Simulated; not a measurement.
# Rh3Pb3, r2SCAN0: a self-consistent calculation at fixed positions

Program: an electronic-structure code (development build), plane waves with its own PAW datasets. The cell matches entry 1537877 of the Crystallography Open Database, at 1.031 times its volume per atom.

## Input

Lengths are in Å, energies in eV and positions fractional. Keys for the starting density, mixing and convergence are left out.

```yaml
crystal:
  lattice:
    - [2.868216, 4.967894, 0.0]
    - [-2.868216, 4.967894, 0.0]
    - [0.0, 0.0, 4.473569]
  atoms:
    - { symbol: Rh, position: [0.5, 0.5, 0.0] }
    - { symbol: Rh, position: [0.5, 0.0, 0.0] }
    - { symbol: Rh, position: [0.0, 0.5, 0.0] }
    - { symbol: Pb, position: [0.3333, 0.3334, 0.5] }
    - { symbol: Pb, position: [0.6666, 0.6667, 0.5] }
    - { symbol: Pb, position: [0.0, 0.0, 0.0] }
kpoints:
  mp_grid: { grid: [2, 2, 3], shift: [0, 0, 0] }
magnetization:
  spin_polarized: false
scf:
  occupations: { method: fermi_dirac, width: 0.0197 }
hamiltonian:
  pseudopotentials: { kind: paw }
  xc: r2scan0
basis:
  ecutwfc: 500
```

## Result

The hybrid ran on the mesh above. Its free energy and density were then corrected to a 4×4×4 mesh, by adding the change that an r2SCAN run showed between the two meshes.

- Free energy: -54997.5201 eV per cell, -9166.2534 eV per atom (its zero depends on the PAW datasets)
- Valence electrons: 93
- k-points at the start of the run: 6
- Spin: not polarised

Electrons near each atom are the smooth valence density's integral over a sphere (radii in Å: Rh 1.40, Pb 1.40). The spheres may overlap, only waves up to 11 Å⁻¹ are summed, and the values aren't ionic charges.

| Atom | Electrons |
|---|---|
| Rh 1 | 16.35 |
| Rh 2 | 16.35 |
| Rh 3 | 16.35 |
| Pb 4 | 12.12 |
| Pb 5 | 12.12 |
| Pb 6 | 11.99 |

Long-wave Fourier components of the smooth valence density, as its integral over the cell times exp(-iG·r), in electrons:

| h k l | d, Å | Re | Im |
|---|---|---|---|
| 0 1 0 | 4.968 | -14.4 | 0.00 |
| 1 0 0 | 4.968 | -14.4 | 0.00 |
| 1 1 0 | 4.968 | -14.3 | 0.00 |
| 0 0 1 | 4.474 | 31.1 | 0.00 |
| 0 1 1 | 3.324 | 4.91 | 0.00 |
| 0 1 -1 | 3.324 | 4.91 | 0.00 |
| 1 0 1 | 3.324 | 4.91 | 0.00 |
| 1 0 -1 | 3.324 | 4.91 | 0.00 |
| 1 1 1 | 3.324 | 4.90 | 0.00 |
| 1 1 -1 | 3.324 | 4.90 | 0.00 |
| 1 -1 0 | 2.868 | 10.9 | 0.01 |
| 1 2 0 | 2.868 | 10.9 | 0.00 |
| 2 1 0 | 2.868 | 10.9 | 0.00 |
| 0 2 0 | 2.484 | 26.7 | 0.00 |

This state isn't known to be the ground state.
